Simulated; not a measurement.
# Hg3Se3, PBEsol: a self-consistent calculation at fixed positions

Program: an electronic-structure code (development build), plane waves with its own PAW datasets. The cell is a known structure type with other elements put in, then strained and with its atoms displaced. It was generated, and needn't be a real material.

## Input

Lengths are in Å, energies in eV and positions fractional. Keys for the starting density, mixing and convergence are left out.

```yaml
crystal:
  lattice:
    - [4.207661, -0.04023, 0.034817]
    - [-2.138671, 3.743485, 0.01344]
    - [0.079845, 0.081689, 9.669989]
  atoms:
    - { symbol: Hg, position: [0.317116, 0.969779, 0.333729] }
    - { symbol: Hg, position: [0.981415, 0.319092, 0.664289] }
    - { symbol: Hg, position: [0.648437, 0.666828, 0.996711] }
    - { symbol: Se, position: [0.228678, 0.998299, 0.831928] }
    - { symbol: Se, position: [0.982538, 0.193923, 0.173875] }
    - { symbol: Se, position: [0.800399, 0.78429, 0.50109] }
kpoints:
  mp_grid: { grid: [5, 5, 2], shift: [0.5, 0.0, 0.5] }
magnetization:
  spin_polarized: false
scf:
  occupations: { method: fermi_dirac }
  lower_state_search: "off"
hamiltonian:
  pseudopotentials: { kind: paw }
  xc: pbesol
basis:
  ecutwfc: 420
```

## Result

- Free energy: -57276.6654 eV per cell, -9546.1109 eV per atom (its zero depends on the PAW datasets)
- Energy extrapolated to zero smearing: -57276.6544 eV per cell
- Valence electrons: 108
- k-points at the start of the run: 25
- Spin: not polarised

Electrons near each atom are the smooth valence density's integral over a sphere (radii in Å: Hg 1.40, Se 1.40). The spheres may overlap, only waves up to 11 Å⁻¹ are summed, and the values aren't ionic charges.

| Atom | Electrons |
|---|---|
| Hg 1 | 18.59 |
| Hg 2 | 18.52 |
| Hg 3 | 18.51 |
| Se 4 | 14.91 |
| Se 5 | 14.93 |
| Se 6 | 15.00 |

Long-wave Fourier components of the smooth valence density, as its integral over the cell times exp(-iG·r), in electrons:

| h k l | d, Å | Re | Im |
|---|---|---|---|
| 0 0 1 | 9.668 | -1.01 | 0.12 |
| 0 0 2 | 4.834 | -0.75 | 0.82 |
| 0 1 0 | 3.723 | 20.0 | 2.74 |
| 1 -1 0 | 3.693 | 15.1 | 0.64 |
| 1 0 0 | 3.633 | 17.3 | 0.94 |
| 0 1 1 | 3.494 | -2.81 | -9.71 |
| 1 -1 1 | 3.457 | 12.1 | 1.70 |
| 0 1 -1 | 3.454 | -8.37 | 10.8 |
| 1 -1 -1 | 3.442 | 11.3 | 2.18 |
| 1 0 1 | 3.426 | -11.2 | 7.73 |
| 1 0 -1 | 3.376 | -8.54 | -7.15 |
| 0 0 3 | 3.223 | 5.56 | 2.77 |
| 0 1 2 | 2.974 | -35.7 | 52.2 |
| 1 -1 2 | 2.943 | 62.6 | -1.22 |

This state isn't known to be the ground state.
